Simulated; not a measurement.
# BaThO3, a composed functional: a self-consistent calculation at fixed positions

Program: an electronic-structure code (development build), plane waves with its own PAW datasets. The cell is strained, with displaced atoms. It was generated, and needn't be a real material.

## Input

Lengths are in Å, energies in eV and positions fractional. Keys for the starting density, mixing and convergence are left out.

```yaml
crystal:
  lattice:
    - [4.523027, -0.004624, 0.014382]
    - [-0.004624, 4.487684, 0.056508]
    - [0.014382, 0.056508, 4.635881]
  atoms:
    - { symbol: Ba, position: [0.993615, 0.995057, 0.999748] }
    - { symbol: Th, position: [0.498294, 0.497418, 0.507184] }
    - { symbol: O, position: [0.504338, 0.494991, 0.988139] }
    - { symbol: O, position: [0.005579, 0.504305, 0.507994] }
    - { symbol: O, position: [0.494879, 0.00234, 0.505218] }
kpoints:
  mp_grid: { grid: [3, 3, 2], shift: [0, 0, 0] }
magnetization:
  spin_polarized: false
scf:
  occupations: { method: fermi_dirac }
hamiltonian:
  pseudopotentials: { kind: paw }
  xc: { exchange: pbesol, correlation: pbesol, exx: { coeff: 0.25 } }
basis:
  ecutwfc: 420
```

## Result

The hybrid ran on the mesh above. Its free energy and density were then corrected to a 4×4×4 mesh, by adding the change that a PBEsol run showed between the two meshes.

- Free energy: -20691.5636 eV per cell, -4138.3127 eV per atom (its zero depends on the PAW datasets)
- Valence electrons: 40
- k-points at the start of the run: 10
- Spin: not polarised

Electrons near each atom are the smooth valence density's integral over a sphere (radii in Å: Ba 1.40, Th 1.40, O 0.95). The spheres may overlap, only waves up to 11 Å⁻¹ are summed, and the values aren't ionic charges.

| Atom | Electrons |
|---|---|
| Ba 1 | 7.26 |
| Th 2 | 8.83 |
| O 3 | 5.69 |
| O 4 | 5.72 |
| O 5 | 5.73 |

Long-wave Fourier components of the smooth valence density, as the integral over the cell of the density times exp(-iG·r), in electrons:

| h k l | d, Å | Re | Im |
|---|---|---|---|
| 0 0 1 | 4.635 | -6.73 | 1.21 |
| 1 0 0 | 4.523 | -6.68 | -0.06 |
| 0 1 0 | 4.487 | -6.65 | -0.04 |
| 0 1 1 | 3.264 | 3.65 | -0.66 |
| 1 0 1 | 3.247 | 3.60 | 0.19 |
| 1 0 -1 | 3.227 | 3.52 | 1.13 |
| 1 -1 0 | 3.189 | 3.39 | -0.46 |
| 0 1 -1 | 3.184 | 3.37 | 0.61 |
| 1 1 0 | 3.182 | 3.37 | 0.62 |
| 1 1 1 | 2.651 | 12.2 | 0.04 |
| 1 -1 -1 | 2.643 | 12.1 | -0.14 |
| 1 -1 1 | 2.611 | 12.0 | 0.05 |
| 1 1 -1 | 2.597 | 12.0 | -0.16 |
| 0 0 2 | 2.317 | 14.8 | -0.22 |

This state isn't known to be the ground state.
